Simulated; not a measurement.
# CrTl2F6, r2SCAN: a self-consistent calculation at fixed positions

Program: an electronic-structure code (development build), plane waves with its own PAW datasets. The cell is a known structure type with other elements put in, at an estimated volume. It was generated, and needn't be a real material.

## Input

Lengths are in Å, energies in eV and positions fractional. Keys for the starting density, mixing and convergence are left out.

```yaml
crystal:
  lattice:
    - [0.0, 3.95199411, 3.95199411]
    - [3.95199411, 0.0, 3.95199411]
    - [3.95199411, 3.95199411, 0.0]
  atoms:
    - { symbol: Cr, position: [0.0, 0.0, 0.0] }
    - { symbol: Tl, position: [0.25, 0.25, 0.25] }
    - { symbol: Tl, position: [0.75, 0.75, 0.75] }
    - { symbol: F, position: [0.798, 0.202, 0.202] }
    - { symbol: F, position: [0.202, 0.798, 0.202] }
    - { symbol: F, position: [0.202, 0.798, 0.798] }
    - { symbol: F, position: [0.798, 0.202, 0.798] }
    - { symbol: F, position: [0.202, 0.202, 0.798] }
    - { symbol: F, position: [0.798, 0.798, 0.202] }
kpoints:
  mp_grid: { grid: [4, 4, 4], shift: [0.0, 0.0, 0.0] }
magnetization:
  spin_polarized: false
scf:
  occupations: { method: cold, width: 0.1623 }
  lower_state_search: "off"
hamiltonian:
  pseudopotentials: { kind: paw }
  xc: r2scan
basis:
  ecutwfc: 500
```

## Result

- Free energy: -31155.6327 eV per cell, -3461.7370 eV per atom (its zero depends on the PAW datasets)
- Energy extrapolated to zero smearing: -31155.6158 eV per cell
- Valence electrons: 82
- k-points at the start of the run: 8
- Spin: not polarised

Electrons near each atom are the smooth valence density's integral over a sphere (radii in Å: Cr 1.40, Tl 1.40, F 0.96). The spheres may overlap, only waves up to 11 Å⁻¹ are summed, and the values aren't ionic charges.

| Atom | Electrons |
|---|---|
| Cr 1 | 21.08 |
| Tl 2 | 11.17 |
| Tl 3 | 11.17 |
| F 4 | 6.94 |
| F 5 | 6.94 |
| F 6 | 6.94 |
| F 7 | 6.94 |
| F 8 | 6.94 |
| F 9 | 6.94 |

Long-wave Fourier components of the smooth valence density, as its integral over the cell times exp(-iG·r), in electrons:

| h k l | d, Å | Re | Im |
|---|---|---|---|
| 0 0 1 | 4.563 | 22.5 | 0.00 |
| 0 1 0 | 4.563 | 22.5 | 0.00 |
| 1 0 0 | 4.563 | 22.5 | 0.00 |
| 1 1 1 | 4.563 | 22.5 | 0.00 |
| 0 1 1 | 3.952 | 7.53 | 0.00 |
| 1 0 1 | 3.952 | 7.53 | 0.00 |
| 1 1 0 | 3.952 | 7.53 | 0.00 |
| 0 1 -1 | 2.795 | 14.9 | 0.00 |
| 1 0 -1 | 2.795 | 14.9 | 0.00 |
| 1 1 2 | 2.795 | 14.9 | 0.00 |
| 1 2 1 | 2.795 | 14.9 | 0.00 |
| 1 -1 0 | 2.795 | 14.9 | 0.00 |
| 2 1 1 | 2.795 | 14.9 | 0.00 |
| 0 1 2 | 2.383 | 6.00 | 0.00 |

This state isn't known to be the ground state.
